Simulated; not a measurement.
# Au4Na2, PBE: a self-consistent calculation at fixed positions

Program: an electronic-structure code (development build), plane waves with its own PAW datasets. The cell is a known structure type with other elements put in, at an estimated volume. It was generated, and needn't be a real material.

## Input

Lengths are in Å, energies in eV and positions fractional. Keys for the starting density, mixing and convergence are left out.

```yaml
crystal:
  lattice:
    - [0.0, 3.872503, 3.872503]
    - [3.872503, 0.0, 3.872503]
    - [3.872503, 3.872503, 0.0]
  atoms:
    - { symbol: Au, position: [0.625, 0.625, 0.625] }
    - { symbol: Au, position: [0.125, 0.625, 0.625] }
    - { symbol: Au, position: [0.625, 0.625, 0.125] }
    - { symbol: Au, position: [0.625, 0.125, 0.625] }
    - { symbol: Na, position: [0.0, 0.0, 0.0] }
    - { symbol: Na, position: [0.25, 0.25, 0.25] }
kpoints:
  mp_grid: { grid: [4, 4, 4], shift: [0.0, 0.0, 0.0] }
magnetization:
  spin_polarized: false
scf:
  occupations: { method: fermi_dirac }
  lower_state_search: "off"
hamiltonian:
  pseudopotentials: { kind: paw }
  xc: pbe
basis:
  ecutwfc: 420
```

## Result

- Free energy: -55572.2203 eV per cell, -9262.0367 eV per atom (its zero depends on the PAW datasets)
- Energy extrapolated to zero smearing: -55572.1733 eV per cell
- Valence electrons: 94
- k-points at the start of the run: 8
- Spin: not polarised

Electrons near each atom are the smooth valence density's integral over a sphere (radii in Å: Au 1.40, Na 1.40). The spheres may overlap, only waves up to 11 Å⁻¹ are summed, and the values aren't ionic charges.

| Atom | Electrons |
|---|---|
| Au 1 | 17.96 |
| Au 2 | 17.96 |
| Au 3 | 17.96 |
| Au 4 | 17.96 |
| Na 5 | 8.32 |
| Na 6 | 8.32 |

Long-wave Fourier components of the smooth valence density, as its integral over the cell times exp(-iG·r), in electrons:

| h k l | d, Å | Re | Im |
|---|---|---|---|
| 0 1 0 | 4.472 | -13.8 | 13.8 |
| 1 0 0 | 4.472 | -13.8 | 13.8 |
| 0 0 1 | 4.472 | -13.8 | 13.8 |
| 1 1 1 | 4.472 | -13.8 | -13.8 |
| 1 -1 0 | 2.738 | 12.7 | 0.00 |
| 0 1 -1 | 2.738 | 12.7 | 0.00 |
| 1 0 -1 | 2.738 | 12.7 | 0.00 |
| 1 2 1 | 2.738 | 12.7 | 0.00 |
| 2 1 1 | 2.738 | 12.7 | 0.00 |
| 1 1 2 | 2.738 | 12.7 | 0.00 |
| 0 2 1 | 2.335 | 18.5 | 18.5 |
| 1 2 0 | 2.335 | 18.5 | 18.5 |
| 1 -1 1 | 2.335 | 18.5 | -18.5 |
| 1 -1 -1 | 2.335 | 18.5 | 18.5 |

This state isn't known to be the ground state.
